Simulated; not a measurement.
# K3Br3, a composed functional: a self-consistent calculation at fixed positions

Program: an electronic-structure code (development build), plane waves with its own PAW datasets. The cell is a known structure type with other elements put in, at an estimated volume, with no exact symmetry. It was generated, and needn't be a real material.

## Input

Lengths are in Å, energies in eV and positions fractional. Keys for the starting density, mixing and convergence are left out.

```yaml
crystal:
  lattice:
    - [2.34097254, 3.98872819, -0.01847539]
    - [-4.62476136, -0.0330267, 0.05541629]
    - [-0.15227946, 0.02929526, 12.39922852]
  atoms:
    - { symbol: K, position: [0.98839, 0.96074, 0.43727] }
    - { symbol: K, position: [0.948488, 0.983783, 0.768278] }
    - { symbol: K, position: [0.002517, 0.008472, 0.085396] }
    - { symbol: Br, position: [0.642304, 0.263267, 0.606923] }
    - { symbol: Br, position: [0.709721, 0.297973, 0.936411] }
    - { symbol: Br, position: [0.643213, 0.313581, 0.262734] }
kpoints:
  mp_grid: { grid: [5, 5, 2], shift: [0.0, 0.5, 0.5] }
magnetization:
  spin_polarized: false
scf:
  occupations: { method: fermi_dirac, width: 0.0453 }
  lower_state_search: "off"
hamiltonian:
  pseudopotentials: { kind: paw }
  xc:
    exchange: { pbe: { weight: 1.0, kappa: 1.143, mu: 0.133 } }
    correlation: { pbe: { weight: 1.0, beta: 0.0396 } }
basis:
  ecutwfc: 420
```

## Result

- Free energy: -12810.9001 eV per cell, -2135.1500 eV per atom (its zero depends on the PAW datasets)
- Energy extrapolated to zero smearing: -12810.9001 eV per cell
- Valence electrons: 48
- k-points at the start of the run: 25
- Spin: not polarised

Electrons near each atom are the smooth valence density's integral over a sphere (radii in Å: K 1.40, Br 1.40). The spheres may overlap, only waves up to 11 Å⁻¹ are summed, and the values aren't ionic charges.

| Atom | Electrons |
|---|---|
| K 1 | 7.81 |
| K 2 | 7.83 |
| K 3 | 7.83 |
| Br 4 | 6.10 |
| Br 5 | 6.12 |
| Br 6 | 6.08 |

Long-wave Fourier components of the smooth valence density, as its integral over the cell times exp(-iG·r), in electrons:

| h k l | d, Å | Re | Im |
|---|---|---|---|
| 0 0 1 | 12.396 | 0.83 | 0.91 |
| 0 0 2 | 6.198 | 1.13 | -0.16 |
| 0 0 3 | 4.132 | -0.05 | -5.28 |
| 1 -1 0 | 4.021 | 9.35 | -8.77 |
| 1 0 0 | 3.972 | 11.7 | 13.4 |
| 0 1 0 | 3.971 | 15.0 | -10.8 |
| 1 -1 -1 | 3.846 | 2.25 | 2.66 |
| 0 1 1 | 3.808 | -0.16 | -0.11 |
| 1 -1 1 | 3.804 | -2.98 | 1.04 |
| 1 0 1 | 3.788 | -0.56 | 1.49 |
| 1 0 -1 | 3.777 | 3.71 | -0.21 |
| 0 1 -1 | 3.756 | -0.36 | -3.21 |
| 1 -1 -2 | 3.402 | 0.19 | -0.85 |
| 0 1 2 | 3.380 | -0.20 | -0.17 |

This state isn't known to be the ground state.
